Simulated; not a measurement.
# Hg2I4, BLYP: a self-consistent calculation at fixed positions

Program: an electronic-structure code (development build), plane waves with its own PAW datasets. The cell matches entry 1010063 of the Crystallography Open Database, at 1.037 times its volume per atom.

## Input

Lengths are in Å, energies in eV and positions fractional. Keys for the starting density, mixing and convergence are left out.

```yaml
crystal:
  lattice:
    - [4.40973403, 0.0, 0.0]
    - [0.0, 4.40973403, 0.0]
    - [0.0, 0.0, 12.50959665]
  atoms:
    - { symbol: Hg, position: [0.0, 0.0, 0.0] }
    - { symbol: Hg, position: [0.5, 0.5, 0.5] }
    - { symbol: I, position: [0.0, 0.5, 0.139] }
    - { symbol: I, position: [0.0, 0.5, 0.639] }
    - { symbol: I, position: [0.5, 0.0, 0.361] }
    - { symbol: I, position: [0.5, 0.0, 0.861] }
kpoints:
  mp_grid: { grid: [4, 4, 2], shift: [0.0, 0.0, 0.0] }
magnetization:
  spin_polarized: false
scf:
  occupations: { method: fermi_dirac, width: 0.0276 }
hamiltonian:
  pseudopotentials: { kind: paw }
  xc: blyp
basis:
  ecutwfc: 420
```

## Result

- Free energy: -57806.0997 eV per cell, -9634.3500 eV per atom (its zero depends on the PAW datasets)
- Energy extrapolated to zero smearing: -57806.0997 eV per cell
- Valence electrons: 108
- k-points at the start of the run: 12
- Spin: not polarised

Electrons near each atom are the smooth valence density's integral over a sphere (radii in Å: Hg 1.40, I 1.40). The spheres may overlap, only waves up to 11 Å⁻¹ are summed, and the values aren't ionic charges.

| Atom | Electrons |
|---|---|
| Hg 1 | 18.57 |
| Hg 2 | 18.57 |
| I 3 | 15.09 |
| I 4 | 15.09 |
| I 5 | 15.09 |
| I 6 | 15.09 |

Long-wave Fourier components of the smooth valence density, as its integral over the cell times exp(-iG·r), in electrons:

| h k l | d, Å | Re | Im |
|---|---|---|---|
| 0 0 2 | 6.255 | 24.9 | 0.00 |
| 0 1 1 | 4.159 | 30.5 | 0.00 |
| 0 1 -1 | 4.159 | 30.5 | 0.00 |
| 1 0 1 | 4.159 | 30.5 | 0.00 |
| 1 0 -1 | 4.159 | 30.5 | 0.00 |
| 0 1 2 | 3.604 | 0.00 | 45.8 |
| 0 1 -2 | 3.604 | 0.00 | -45.8 |
| 1 0 2 | 3.604 | 0.00 | -45.8 |
| 1 0 -2 | 3.604 | 0.00 | 45.8 |
| 0 0 4 | 3.127 | -13.6 | 0.00 |
| 1 1 0 | 3.118 | -15.9 | 0.00 |
| 1 -1 0 | 3.118 | -15.9 | 0.00 |
| 0 1 3 | 3.030 | 25.3 | 0.00 |
| 0 1 -3 | 3.030 | 25.3 | 0.00 |

This state isn't known to be the ground state.
